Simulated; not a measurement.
# Sr4O2, a composed functional: a self-consistent calculation at fixed positions

Program: an electronic-structure code (development build), plane waves with its own PAW datasets. The cell is a known structure type with other elements put in, at an estimated volume. It was generated, and needn't be a real material.

## Input

Lengths are in Å, energies in eV and positions fractional. Keys for the starting density, mixing and convergence are left out.

```yaml
crystal:
  lattice:
    - [0.0, 4.520434, 0.0]
    - [4.520434, 0.0, 0.0]
    - [2.260217, 2.260217, -7.976175]
  atoms:
    - { symbol: Sr, position: [0.5, 0.0, 0.0] }
    - { symbol: Sr, position: [0.0, 0.5, 0.0] }
    - { symbol: Sr, position: [0.329, 0.329, 0.342] }
    - { symbol: Sr, position: [0.671, 0.671, 0.658] }
    - { symbol: O, position: [0.138, 0.138, 0.724] }
    - { symbol: O, position: [0.862, 0.862, 0.276] }
kpoints:
  mp_grid: { grid: [4, 4, 3], shift: [0.0, 0.0, 0.5] }
magnetization:
  spin_polarized: false
scf:
  occupations: { method: fermi_dirac }
  lower_state_search: "off"
hamiltonian:
  pseudopotentials: { kind: paw }
  xc: { exchange: r2scan, correlation: pbe }
basis:
  ecutwfc: 500
```

## Result

- Free energy: -15354.3673 eV per cell, -2559.0612 eV per atom (its zero depends on the PAW datasets)
- Energy extrapolated to zero smearing: -15354.3242 eV per cell
- Valence electrons: 52
- k-points at the start of the run: 17
- Spin: not polarised

Electrons near each atom are the smooth valence density's integral over a sphere (radii in Å: Sr 1.40, O 0.95). The spheres may overlap, only waves up to 11 Å⁻¹ are summed, and the values aren't ionic charges.

| Atom | Electrons |
|---|---|
| Sr 1 | 8.17 |
| Sr 2 | 8.17 |
| Sr 3 | 7.98 |
| Sr 4 | 7.98 |
| O 5 | 5.45 |
| O 6 | 5.45 |

Long-wave Fourier components of the smooth valence density, as its integral over the cell times exp(-iG·r), in electrons:

| h k l | d, Å | Re | Im |
|---|---|---|---|
| 0 0 1 | 7.976 | 6.10 | 0.00 |
| 0 1 0 | 4.349 | 0.55 | 0.00 |
| 0 1 1 | 4.349 | 0.55 | 0.00 |
| 1 0 0 | 4.349 | 0.55 | 0.00 |
| 1 0 1 | 4.349 | 0.55 | 0.00 |
| 0 0 2 | 3.988 | -2.55 | 0.00 |
| 0 1 2 | 3.444 | 1.72 | 0.00 |
| 0 1 -1 | 3.444 | 1.72 | 0.00 |
| 1 0 2 | 3.444 | 1.72 | 0.00 |
| 1 0 -1 | 3.444 | 1.72 | 0.00 |
| 1 1 1 | 3.196 | 9.93 | 0.00 |
| 1 -1 0 | 3.196 | 9.92 | 0.00 |
| 1 1 0 | 2.967 | -15.3 | 0.00 |
| 1 1 2 | 2.967 | -15.3 | 0.00 |

This state isn't known to be the ground state.
